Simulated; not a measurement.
# Ta4O10, a composed functional: a self-consistent calculation at fixed positions

Program: an electronic-structure code (development build), plane waves with its own PAW datasets. The cell matches entry 2102123 of the Crystallography Open Database, at 1.000 times its volume per atom.

## Input

Lengths are in Å, energies in eV and positions fractional. Keys for the starting density, mixing and convergence are left out.

```yaml
crystal:
  lattice:
    - [6.39265, 2.42685, 0.0]
    - [6.39265, -2.42685, 0.0]
    - [1.36195, 0.0, -5.35719]
  atoms:
    - { symbol: Ta, position: [0.3865, 0.8925, 0.7377] }
    - { symbol: Ta, position: [0.1075, 0.6135, 0.7623] }
    - { symbol: Ta, position: [0.6135, 0.1075, 0.2623] }
    - { symbol: Ta, position: [0.8925, 0.3865, 0.2377] }
    - { symbol: O, position: [0.102, 0.898, 0.75] }
    - { symbol: O, position: [0.898, 0.102, 0.25] }
    - { symbol: O, position: [0.44, 0.338, 0.01] }
    - { symbol: O, position: [0.662, 0.56, 0.49] }
    - { symbol: O, position: [0.56, 0.662, 0.99] }
    - { symbol: O, position: [0.338, 0.44, 0.51] }
    - { symbol: O, position: [0.73, 0.868, 0.645] }
    - { symbol: O, position: [0.132, 0.27, 0.855] }
    - { symbol: O, position: [0.27, 0.132, 0.355] }
    - { symbol: O, position: [0.868, 0.73, 0.145] }
kpoints:
  mp_grid: { grid: [4, 4, 4], shift: [0.5, 0.5, 0.0] }
magnetization:
  spin_polarized: false
scf:
  occupations: { method: cold, width: 0.0115 }
  lower_state_search: "off"
hamiltonian:
  pseudopotentials: { kind: paw }
  xc: { exchange: r2scan, correlation: pbe }
basis:
  ecutwfc: 500
```

## Result

- Free energy: -45470.6159 eV per cell, -3247.9011 eV per atom (its zero depends on the PAW datasets)
- Energy extrapolated to zero smearing: -45470.6159 eV per cell
- Valence electrons: 112
- k-points at the start of the run: 22
- Spin: not polarised

Electrons near each atom are the smooth valence density's integral over a sphere (radii in Å: Ta 1.40, O 0.95). The spheres may overlap, only waves up to 11 Å⁻¹ are summed, and the values aren't ionic charges.

| Atom | Electrons |
|---|---|
| Ta 1 | 12.41 |
| Ta 2 | 12.41 |
| Ta 3 | 12.41 |
| Ta 4 | 12.41 |
| O 5 | 5.88 |
| O 6 | 5.88 |
| O 7 | 6.01 |
| O 8 | 6.01 |
| O 9 | 6.01 |
| O 10 | 6.01 |
| O 11 | 5.86 |
| O 12 | 5.86 |
| O 13 | 5.86 |
| O 14 | 5.86 |

Long-wave Fourier components of the smooth valence density, as its integral over the cell times exp(-iG·r), in electrons:

| h k l | d, Å | Re | Im |
|---|---|---|---|
| 1 1 0 | 6.196 | -10.8 | 0.00 |
| 0 1 0 | 4.519 | -0.62 | 0.00 |
| 1 0 0 | 4.519 | -0.62 | 0.00 |
| 0 1 1 | 3.618 | -26.3 | 0.00 |
| 1 0 1 | 3.618 | 26.3 | 0.00 |
| 0 1 -1 | 3.311 | 19.7 | 0.00 |
| 1 0 -1 | 3.311 | -19.7 | 0.00 |
| 1 2 0 | 3.146 | 2.30 | 0.00 |
| 2 1 0 | 3.146 | 2.30 | 0.00 |
| 2 2 0 | 3.098 | -26.6 | 0.00 |
| 1 2 1 | 2.966 | 18.7 | 0.00 |
| 2 1 1 | 2.966 | -18.7 | 0.00 |
| 1 1 2 | 2.714 | 10.3 | 0.00 |
| 0 0 2 | 2.679 | -18.2 | 0.00 |

This state isn't known to be the ground state.
